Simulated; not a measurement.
# CoF6K2Na, a composed functional: a self-consistent calculation at fixed positions

Program: an electronic-structure code (development build), plane waves with its own PAW datasets. The cell is a known structure type with other elements put in, at an estimated volume. It was generated, and needn't be a real material.

## Input

Lengths are in Å, energies in eV and positions fractional. Keys for the starting density, mixing and convergence are left out.

```yaml
crystal:
  lattice:
    - [0.0, 4.18609136, 4.18609136]
    - [4.18609136, 0.0, 4.18609136]
    - [4.18609136, 4.18609136, 0.0]
  atoms:
    - { symbol: Co, position: [0.0, 0.0, 0.0] }
    - { symbol: F, position: [0.7716, 0.2284, 0.2284] }
    - { symbol: F, position: [0.2284, 0.7716, 0.2284] }
    - { symbol: F, position: [0.2284, 0.7716, 0.7716] }
    - { symbol: F, position: [0.7716, 0.2284, 0.7716] }
    - { symbol: F, position: [0.2284, 0.2284, 0.7716] }
    - { symbol: F, position: [0.7716, 0.7716, 0.2284] }
    - { symbol: K, position: [0.25, 0.25, 0.25] }
    - { symbol: K, position: [0.75, 0.75, 0.75] }
    - { symbol: Na, position: [0.5, 0.5, 0.5] }
kpoints:
  mp_grid: { grid: [4, 4, 4], shift: [0.0, 0.0, 0.0] }
magnetization:
  spin_polarized: false
scf:
  occupations: { method: gaussian, width: 0.19 }
  lower_state_search: "off"
hamiltonian:
  pseudopotentials: { kind: paw }
  xc:
    exchange: { pbe: { weight: 1.0, kappa: 0.805, mu: 0.1585 } }
    correlation: pbesol
basis:
  ecutwfc: 420
```

## Result

- Free energy: -14471.1239 eV per cell, -1447.1124 eV per atom (its zero depends on the PAW datasets)
- Energy extrapolated to zero smearing: -14471.1239 eV per cell
- Valence electrons: 86
- k-points at the start of the run: 8
- Spin: not polarised

Electrons near each atom are the smooth valence density's integral over a sphere (radii in Å: Co 1.39, F 0.96, K 1.40, Na 1.40). The spheres may overlap, only waves up to 11 Å⁻¹ are summed, and the values aren't ionic charges.

| Atom | Electrons |
|---|---|
| Co 1 | 17.43 |
| F 2 | 6.68 |
| F 3 | 6.68 |
| F 4 | 6.68 |
| F 5 | 6.68 |
| F 6 | 6.68 |
| F 7 | 6.68 |
| K 8 | 7.78 |
| K 9 | 7.78 |
| Na 10 | 8.44 |

Long-wave Fourier components of the smooth valence density, as its integral over the cell times exp(-iG·r), in electrons:

| h k l | d, Å | Re | Im |
|---|---|---|---|
| 0 0 1 | 4.834 | 12.2 | 0.00 |
| 0 1 0 | 4.834 | 12.2 | 0.00 |
| 1 0 0 | 4.834 | 12.2 | 0.00 |
| 1 1 1 | 4.834 | 12.2 | 0.00 |
| 0 1 1 | 4.186 | 21.7 | 0.00 |
| 1 0 1 | 4.186 | 21.7 | 0.00 |
| 1 1 0 | 4.186 | 21.7 | 0.00 |
| 0 1 -1 | 2.960 | 18.7 | 0.00 |
| 1 0 -1 | 2.960 | 18.7 | 0.00 |
| 1 1 2 | 2.960 | 18.7 | 0.00 |
| 1 2 1 | 2.960 | 18.7 | 0.00 |
| 1 -1 0 | 2.960 | 18.7 | 0.00 |
| 2 1 1 | 2.960 | 18.7 | 0.00 |
| 0 1 2 | 2.524 | 3.85 | 0.00 |

This state isn't known to be the ground state.
